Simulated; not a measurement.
# Pb2Ti2O6, PBE +U: a self-consistent calculation at fixed positions

Program: an electronic-structure code (development build), plane waves with its own PAW datasets. The cell matches entry 2107530 of the Crystallography Open Database, at 1.033 times its volume per atom.

## Input

Lengths are in Å, energies in eV and positions fractional. Keys for the starting density, mixing and convergence are left out.

```yaml
crystal:
  lattice:
    - [8.01389417, 0.0, 0.0]
    - [0.0, 4.00694709, 0.0]
    - [0.0, 0.0, 4.00694709]
  atoms:
    - { symbol: Pb, position: [0.0, 0.0, 0.0] }
    - { symbol: Pb, position: [0.5, 0.0, 0.0] }
    - { symbol: Ti, position: [0.25, 0.5, 0.5] }
    - { symbol: Ti, position: [0.75, 0.5, 0.5] }
    - { symbol: O, position: [0.0, 0.5, 0.5] }
    - { symbol: O, position: [0.5, 0.5, 0.5] }
    - { symbol: O, position: [0.25, 0.0, 0.5] }
    - { symbol: O, position: [0.75, 0.0, 0.5] }
    - { symbol: O, position: [0.25, 0.5, 0.0] }
    - { symbol: O, position: [0.75, 0.5, 0.0] }
kpoints:
  mp_grid: { grid: [3, 5, 5], shift: [0.0, 0.0, 0.0] }
magnetization:
  spin_polarized: false
scf:
  occupations: { method: fermi_dirac }
hamiltonian:
  pseudopotentials: { kind: paw }
  xc: pbe
  hubbard:
    projectors: all-electron-ortho-atomic
    sites: [{ species: Ti, l: d, u_eff: 5.16 }]
basis:
  ecutwfc: 420
```

## Result

- Free energy: -32216.0093 eV per cell, -3221.6009 eV per atom (its zero depends on the PAW datasets)
- Energy extrapolated to zero smearing: -32216.0093 eV per cell
- Valence electrons: 88
- k-points at the start of the run: 12
- Spin: not polarised

Electrons near each atom are the smooth valence density's integral over a sphere (radii in Å: Pb 1.40, Ti 1.40, O 0.95). The spheres may overlap, only waves up to 11 Å⁻¹ are summed, and the values aren't ionic charges.

| Atom | Electrons |
|---|---|
| Pb 1 | 11.76 |
| Pb 2 | 11.76 |
| Ti 3 | 11.48 |
| Ti 4 | 11.48 |
| O 5 | 5.69 |
| O 6 | 5.69 |
| O 7 | 5.69 |
| O 8 | 5.69 |
| O 9 | 5.69 |
| O 10 | 5.69 |

Eigenvalues of the Hubbard occupation matrices (for one spin):

- Ti 3 3d: 0.15 0.15 0.15 0.29 0.29
- Ti 4 3d: 0.15 0.15 0.15 0.29 0.29

Long-wave Fourier components of the smooth valence density, as its integral over the cell times exp(-iG·r), in electrons:

| h k l | d, Å | Re | Im |
|---|---|---|---|
| 0 0 1 | 4.007 | -8.54 | 0.00 |
| 0 1 0 | 4.007 | -8.54 | 0.00 |
| 2 0 0 | 4.007 | -8.54 | 0.00 |
| 0 1 1 | 2.833 | 18.8 | 0.00 |
| 0 1 -1 | 2.833 | 18.8 | 0.00 |
| 2 0 1 | 2.833 | 18.8 | 0.00 |
| 2 0 -1 | 2.833 | 18.8 | 0.00 |
| 2 1 0 | 2.833 | 18.8 | 0.00 |
| 2 -1 0 | 2.833 | 18.8 | 0.00 |
| 2 1 1 | 2.313 | 21.5 | 0.00 |
| 2 1 -1 | 2.313 | 21.5 | 0.00 |
| 2 -1 1 | 2.313 | 21.5 | 0.00 |
| 2 -1 -1 | 2.313 | 21.5 | 0.00 |
| 0 0 2 | 2.003 | 36.4 | 0.00 |

This state isn't known to be the ground state.
